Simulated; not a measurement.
# O5Sr2Hf2, PBE with spin-orbit coupling: a self-consistent calculation at fixed positions

Program: an electronic-structure code (development build), plane waves with its own PAW datasets. The cell is a crystal's, with a point defect. It was generated, and needn't be a real material.

## Input

Lengths are in Å, energies in eV and positions fractional. Keys for the starting density, mixing and convergence are left out.

```yaml
crystal:
  lattice:
    - [4.187744, -0.057421, -4.199112]
    - [-0.052639, 4.163398, 0.004781]
    - [4.083344, -0.047858, 4.094712]
  atoms:
    - { symbol: O, position: [0.247198, 0.001749, 0.27338] }
    - { symbol: O, position: [0.975608, 0.491365, 0.968597] }
    - { symbol: O, position: [0.534675, 0.530958, 0.525837] }
    - { symbol: O, position: [0.267496, 0.983073, 0.755287] }
    - { symbol: O, position: [0.801142, 0.999189, 0.234569] }
    - { symbol: Sr, position: [0.026932, 0.440701, 0.481044] }
    - { symbol: Sr, position: [0.551371, 0.544817, 0.961974] }
    - { symbol: Hf, position: [0.007924, 0.976886, 0.001577] }
    - { symbol: Hf, position: [0.472895, 0.028466, 0.511628] }
kpoints:
  mp_grid: { grid: [3, 4, 3], shift: [0.5, 0.0, 0.0] }
magnetization:
  noncollinear: true
  spin_orbit: true
scf:
  occupations: { method: gaussian, width: 0.0113 }
hamiltonian:
  pseudopotentials: { kind: paw_fr }
  xc: pbe
basis:
  ecutwfc: 420
```

## Result

- Free energy: -41419.3278 eV per cell, -4602.1475 eV per atom (its zero depends on the PAW datasets)
- Energy extrapolated to zero smearing: -41419.3278 eV per cell
- Valence electrons: 102
- k-points at the start of the run: 19
- Spin: spinor wavefunctions, with every site's spin moment under 0.01 μB

Electrons near each atom are the smooth valence density's integral over a sphere (radii in Å: O 0.95, Sr 1.40, Hf 1.40). The spheres may overlap, only waves up to 11 Å⁻¹ are summed, and the values aren't ionic charges.

| Atom | Electrons |
|---|---|
| O 1 | 5.80 |
| O 2 | 5.73 |
| O 3 | 5.70 |
| O 4 | 5.82 |
| O 5 | 5.79 |
| Sr 6 | 8.03 |
| Sr 7 | 8.07 |
| Hf 8 | 24.71 |
| Hf 9 | 24.64 |

Long-wave Fourier components of the smooth valence density, as its integral over the cell times exp(-iG·r), in electrons:

| h k l | d, Å | Re | Im |
|---|---|---|---|
| 1 0 0 | 5.929 | 1.99 | -7.38 |
| 0 0 1 | 5.782 | -0.21 | -0.98 |
| 0 1 0 | 4.162 | 34.1 | 0.04 |
| 1 0 -1 | 4.146 | 34.8 | 12.2 |
| 1 0 1 | 4.134 | 42.9 | 0.24 |
| 1 -1 0 | 3.438 | 2.25 | -13.0 |
| 0 1 -1 | 3.405 | 0.92 | 14.1 |
| 1 1 0 | 3.376 | 0.35 | -9.98 |
| 0 1 1 | 3.352 | -0.97 | 2.32 |
| 1 -1 1 | 2.971 | 37.5 | -1.91 |
| 2 0 0 | 2.965 | 37.1 | 2.83 |
| 1 -1 -1 | 2.940 | 27.5 | 3.16 |
| 1 1 -1 | 2.935 | 28.8 | 3.34 |
| 1 1 1 | 2.897 | 38.5 | 0.09 |

This state isn't known to be the ground state.
